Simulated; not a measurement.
# Dy4Ge8Ni4, r2SCAN: a self-consistent calculation at fixed positions

Program: an electronic-structure code (development build), plane waves with its own PAW datasets. The cell is a slab in vacuum. It was generated, and needn't be a real material.

## Input

Lengths are in Å, energies in eV and positions fractional. Keys for the starting density, mixing and convergence are left out.

```yaml
crystal:
  lattice:
    - [4.348733, 0.0, 0.0]
    - [0.146103, -9.202779, 0.0]
    - [0.0, 0.0, 23.53738073]
  atoms:
    - { symbol: Dy, position: [0.446085, 0.958138, 0.50343118] }
    - { symbol: Dy, position: [0.977583, 0.463075, 0.44958525] }
    - { symbol: Dy, position: [0.501549, 0.746301, 0.63887231] }
    - { symbol: Dy, position: [0.453795, 0.157811, 0.63731605] }
    - { symbol: Ge, position: [0.420938, 0.975995, 0.36450835] }
    - { symbol: Ge, position: [0.020071, 0.448301, 0.57754151] }
    - { symbol: Ge, position: [0.968685, 0.961803, 0.57860596] }
    - { symbol: Ge, position: [0.478817, 0.471078, 0.36112769] }
    - { symbol: Ge, position: [0.44838, 0.594706, 0.51354351] }
    - { symbol: Ge, position: [0.456926, 0.295065, 0.51482826] }
    - { symbol: Ge, position: [0.927873, 0.793407, 0.42480232] }
    - { symbol: Ge, position: [0.95761, 0.116634, 0.43414729] }
    - { symbol: Ni, position: [0.467764, 0.70204, 0.40021947] }
    - { symbol: Ni, position: [0.472877, 0.240869, 0.41147844] }
    - { symbol: Ni, position: [0.953244, 0.726396, 0.53826379] }
    - { symbol: Ni, position: [0.962154, 0.184534, 0.52850045] }
kpoints:
  mp_grid: { grid: [4, 2, 1], shift: [0.0, 0.5, 0.0] }
magnetization:
  spin_polarized: false
scf:
  occupations: { method: fermi_dirac }
hamiltonian:
  pseudopotentials: { kind: paw }
  xc: r2scan
efield:
  axis: 3
  dipole_correction: true
basis:
  ecutwfc: 500
```

## Result

- Free energy: -100260.1817 eV per cell, -6266.2614 eV per atom (its zero depends on the PAW datasets)
- Energy extrapolated to zero smearing: -100259.4474 eV per cell
- Valence electrons: 264
- k-points at the start of the run: 4
- Spin: not polarised

Electrons near each atom are the smooth valence density's integral over a sphere (radii in Å: Dy 1.40, Ge 1.40, Ni 1.38). The spheres may overlap, only waves up to 11 Å⁻¹ are summed, and the values aren't ionic charges.

| Atom | Electrons |
|---|---|
| Dy 1 | 17.91 |
| Dy 2 | 17.91 |
| Dy 3 | 17.73 |
| Dy 4 | 17.75 |
| Ge 5 | 12.58 |
| Ge 6 | 12.75 |
| Ge 7 | 13.18 |
| Ge 8 | 12.81 |
| Ge 9 | 12.96 |
| Ge 10 | 13.07 |
| Ge 11 | 12.92 |
| Ge 12 | 13.01 |
| Ni 13 | 17.67 |
| Ni 14 | 17.64 |
| Ni 15 | 17.65 |
| Ni 16 | 17.91 |

Long-wave Fourier components of the smooth valence density, as the integral over the cell of the density times exp(-iG·r), in electrons:

| h k l | d, Å | Re | Im |
|---|---|---|---|
| 0 0 1 | 23.537 | -224 | -5.57 |
| 0 0 2 | 11.769 | 129 | 11.3 |
| 0 1 0 | 9.203 | 9.11 | 1.24 |
| 0 1 1 | 8.571 | -7.81 | 11.0 |
| 0 1 -1 | 8.571 | -4.58 | -9.28 |
| 0 0 3 | 7.846 | -30.4 | -14.1 |
| 0 1 2 | 7.250 | 2.18 | -19.3 |
| 0 1 -2 | 7.250 | -2.60 | 7.93 |
| 0 1 3 | 5.971 | 2.57 | 19.0 |
| 0 1 -3 | 5.971 | 7.85 | 0.70 |
| 0 0 4 | 5.884 | -26.6 | 9.15 |
| 0 1 4 | 4.957 | -1.75 | -11.8 |
| 0 1 -4 | 4.957 | -8.78 | -9.30 |
| 0 0 5 | 4.707 | 31.6 | 5.51 |

This state isn't known to be the ground state. Spin polarisation was switched off, and a magnetic state may lie much lower.
